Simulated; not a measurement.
# CB2TbNi2, PBE: a self-consistent calculation at fixed positions

Program: an electronic-structure code (development build), plane waves with its own PAW datasets. The cell matches entry 1521228 of the Crystallography Open Database, at 1.020 times its volume per atom.

## Input

Lengths are in Å, energies in eV and positions fractional. Keys for the starting density, mixing and convergence are left out.

```yaml
crystal:
  lattice:
    - [0.0, 3.570456, 0.0]
    - [3.570456, 0.0, 0.0]
    - [1.785228, 1.785228, -5.257917]
  atoms:
    - { symbol: C, position: [0.0, 0.0, 0.0] }
    - { symbol: B, position: [0.1425, 0.1425, 0.715] }
    - { symbol: B, position: [0.8575, 0.8575, 0.285] }
    - { symbol: Tb, position: [0.5, 0.5, 0.0] }
    - { symbol: Ni, position: [0.75, 0.25, 0.5] }
    - { symbol: Ni, position: [0.25, 0.75, 0.5] }
kpoints:
  mp_grid: { grid: [5, 5, 4], shift: [0.5, 0.5, 0.0] }
magnetization:
  spin_polarized: false
scf:
  occupations: { method: fermi_dirac }
  lower_state_search: "off"
hamiltonian:
  pseudopotentials: { kind: paw }
  xc: pbe
basis:
  ecutwfc: 420
```

## Result

- Free energy: -22183.8742 eV per cell, -3697.3124 eV per atom (its zero depends on the PAW datasets)
- Energy extrapolated to zero smearing: -22183.4657 eV per cell
- Valence electrons: 65
- k-points at the start of the run: 33
- Spin: not polarised

Electrons near each atom are the smooth valence density's integral over a sphere (radii in Å: C 1.06, B 1.15, Tb 1.40, Ni 1.38). The spheres may overlap, only waves up to 11 Å⁻¹ are summed, and the values aren't ionic charges.

| Atom | Electrons |
|---|---|
| C 1 | 4.20 |
| B 2 | 3.33 |
| B 3 | 3.33 |
| Tb 4 | 17.03 |
| Ni 5 | 18.08 |
| Ni 6 | 18.08 |

Long-wave Fourier components of the smooth valence density, as its integral over the cell times exp(-iG·r), in electrons:

| h k l | d, Å | Re | Im |
|---|---|---|---|
| 0 0 1 | 5.258 | -14.4 | 0.00 |
| 0 1 0 | 3.381 | -7.94 | 0.00 |
| 0 1 1 | 3.381 | -7.94 | 0.00 |
| 1 0 0 | 3.381 | -7.94 | 0.00 |
| 1 0 1 | 3.381 | -7.94 | 0.00 |
| 0 0 2 | 2.629 | 35.9 | 0.00 |
| 1 1 1 | 2.525 | -10.7 | 0.00 |
| 1 -1 0 | 2.525 | -10.7 | 0.00 |
| 0 1 2 | 2.501 | -9.75 | 0.00 |
| 0 1 -1 | 2.501 | -9.75 | 0.00 |
| 1 0 2 | 2.501 | -9.75 | 0.00 |
| 1 0 -1 | 2.501 | -9.75 | 0.00 |
| 1 1 0 | 2.276 | 33.4 | 0.00 |
| 1 1 2 | 2.276 | 33.4 | 0.00 |

This state isn't known to be the ground state.
